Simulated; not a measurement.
# As4Eu2Mn4, PBE +U: a self-consistent calculation at fixed positions

Program: an electronic-structure code (development build), plane waves with its own PAW datasets. The cell is strained, with displaced atoms. It was generated, and needn't be a real material.

## Input

Lengths are in Å, energies in eV and positions fractional. Keys for the starting density, mixing and convergence are left out.

```yaml
crystal:
  lattice:
    - [6.263935, 3.570462, -0.099799]
    - [-2.126554, 3.637276, -0.037074]
    - [-0.052856, -0.102664, 6.877068]
  atoms:
    - { symbol: As, position: [0.164377, 0.482561, 0.26661] }
    - { symbol: As, position: [0.666706, 0.986738, 0.26626] }
    - { symbol: As, position: [0.321774, 0.012483, 0.732089] }
    - { symbol: As, position: [0.846783, 0.480235, 0.726612] }
    - { symbol: Eu, position: [0.010642, 0.011317, 0.011334], spin: 7.0 }
    - { symbol: Eu, position: [0.491649, 0.518202, 0.005797], spin: 7.0 }
    - { symbol: Mn, position: [0.171189, 0.505878, 0.607911], spin: 4.5 }
    - { symbol: Mn, position: [0.681179, 0.991078, 0.642782], spin: 4.5 }
    - { symbol: Mn, position: [0.333536, 0.973155, 0.382715], spin: 4.5 }
    - { symbol: Mn, position: [0.839981, 0.489555, 0.369045], spin: 4.5 }
kpoints:
  mp_grid: { grid: [3, 4, 3], shift: [0.5, 0.5, 0.0] }
magnetization:
  spin_polarized: true
scf:
  occupations: { method: fermi_dirac }
hamiltonian:
  pseudopotentials: { kind: paw }
  xc: pbe
  hubbard:
    projectors: all-electron-ortho-atomic
    sites:
      - { species: Eu, l: f, u_eff: 4.75 }
      - { species: Mn, l: d, u_eff: 5.46 }
basis:
  ecutwfc: 420
```

## Result

- Free energy: -52550.6291 eV per cell, -5255.0629 eV per atom (its zero depends on the PAW datasets)
- Energy extrapolated to zero smearing: -52550.6243 eV per cell
- Valence electrons: 154
- k-points at the start of the run: 18
- Spin: collinear
- Total spin moment of the cell: about 14.0 μB

Electrons near each atom are the smooth valence density's integral over a sphere (radii in Å: As 1.40, Eu 1.40, Mn 1.40). The spheres may overlap, only waves up to 11 Å⁻¹ are summed, and the values aren't ionic charges. The spin moments are the program's own, from other spheres that don't overlap.

| Atom | Electrons | Spin moment, μB |
|---|---|---|
| As 1 | 14.56 | -0.01 |
| As 2 | 14.40 | 0.00 |
| As 3 | 14.45 | -0.04 |
| As 4 | 14.46 | -0.05 |
| Eu 5 | 14.94 | 6.81 |
| Eu 6 | 14.92 | 6.83 |
| Mn 7 | 14.34 | 4.09 |
| Mn 8 | 14.12 | 4.26 |
| Mn 9 | 14.24 | -4.20 |
| Mn 10 | 14.24 | -4.24 |

Long-wave Fourier components of the smooth valence density, as its integral over the cell times exp(-iG·r), in electrons:

| h k l | d, Å | Re | Im |
|---|---|---|---|
| 1 0 0 | 7.207 | 3.31 | -2.70 |
| 0 0 1 | 6.874 | -15.4 | -1.64 |
| 1 0 -1 | 5.046 | -1.37 | 0.55 |
| 1 0 1 | 4.906 | -2.25 | 0.55 |
| 0 1 0 | 4.213 | -0.04 | 0.12 |
| 1 -1 0 | 3.655 | -22.8 | 5.98 |
| 0 1 -1 | 3.621 | -0.32 | -3.00 |
| 1 1 0 | 3.619 | -21.6 | -4.14 |
| 2 0 0 | 3.604 | -23.6 | 1.40 |
| 0 1 1 | 3.563 | 3.57 | 1.39 |
| 0 0 2 | 3.437 | -21.0 | -3.07 |
| 1 1 -1 | 3.242 | 28.1 | -1.45 |
| 2 0 -1 | 3.229 | 50.3 | 1.01 |
| 1 -1 1 | 3.229 | 50.6 | 0.29 |

This state isn't known to be the ground state.
